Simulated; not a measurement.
# K4H2Ga2, a composed functional: a self-consistent calculation at fixed positions

Program: an electronic-structure code (development build), plane waves with its own PAW datasets. The cell is a known structure type with other elements put in, at an estimated volume. It was generated, and needn't be a real material.

## Input

Lengths are in Å, energies in eV and positions fractional. Keys for the starting density, mixing and convergence are left out.

```yaml
crystal:
  lattice:
    - [4.828627, 3.834226, 0.0]
    - [4.828627, -3.834226, 0.0]
    - [0.0, 0.0, -5.809153]
  atoms:
    - { symbol: K, position: [0.6822, 0.9744, 0.76] }
    - { symbol: K, position: [0.3178, 0.0256, 0.26] }
    - { symbol: K, position: [0.9744, 0.6822, 0.24] }
    - { symbol: K, position: [0.0256, 0.3178, 0.74] }
    - { symbol: H, position: [0.5023, 0.5023, 0.0] }
    - { symbol: H, position: [0.4977, 0.4977, 0.5] }
    - { symbol: Ga, position: [0.237, 0.763, 0.75] }
    - { symbol: Ga, position: [0.763, 0.237, 0.25] }
kpoints:
  mp_grid: { grid: [3, 3, 3], shift: [0.5, 0.5, 0.0] }
magnetization:
  spin_polarized: false
scf:
  occupations: { method: fermi_dirac }
  lower_state_search: "off"
hamiltonian:
  pseudopotentials: { kind: paw }
  xc: { exchange: rpw86, correlation: none }
basis:
  ecutwfc: 420
```

## Result

- Free energy: -13714.5862 eV per cell, -1714.3233 eV per atom (its zero depends on the PAW datasets)
- Energy extrapolated to zero smearing: -13714.4917 eV per cell
- Valence electrons: 64
- k-points at the start of the run: 8
- Spin: not polarised

Electrons near each atom are the smooth valence density's integral over a sphere (radii in Å: K 1.40, H 0.66, Ga 1.40). The spheres may overlap, only waves up to 11 Å⁻¹ are summed, and the values aren't ionic charges.

| Atom | Electrons |
|---|---|
| K 1 | 7.87 |
| K 2 | 7.87 |
| K 3 | 7.87 |
| K 4 | 7.87 |
| H 5 | 0.56 |
| H 6 | 0.56 |
| Ga 7 | 11.76 |
| Ga 8 | 11.76 |

Long-wave Fourier components of the smooth valence density, as its integral over the cell times exp(-iG·r), in electrons:

| h k l | d, Å | Re | Im |
|---|---|---|---|
| 0 1 0 | 6.005 | 8.45 | 0.00 |
| 1 0 0 | 6.005 | 8.45 | 0.00 |
| 1 1 0 | 4.829 | 9.02 | 0.00 |
| 0 1 1 | 4.175 | -11.7 | 0.87 |
| 0 1 -1 | 4.175 | 11.7 | 0.87 |
| 1 0 1 | 4.175 | 11.7 | 0.87 |
| 1 0 -1 | 4.175 | -11.7 | 0.87 |
| 1 -1 0 | 3.834 | -24.8 | 0.00 |
| 1 1 1 | 3.713 | 0.00 | 1.17 |
| 1 1 -1 | 3.713 | 0.00 | 1.17 |
| 1 -1 1 | 3.200 | -17.1 | 0.00 |
| 1 -1 -1 | 3.200 | 17.1 | 0.00 |
| 0 2 0 | 3.003 | -13.3 | 0.00 |
| 2 0 0 | 3.003 | -13.3 | 0.00 |

This state isn't known to be the ground state.
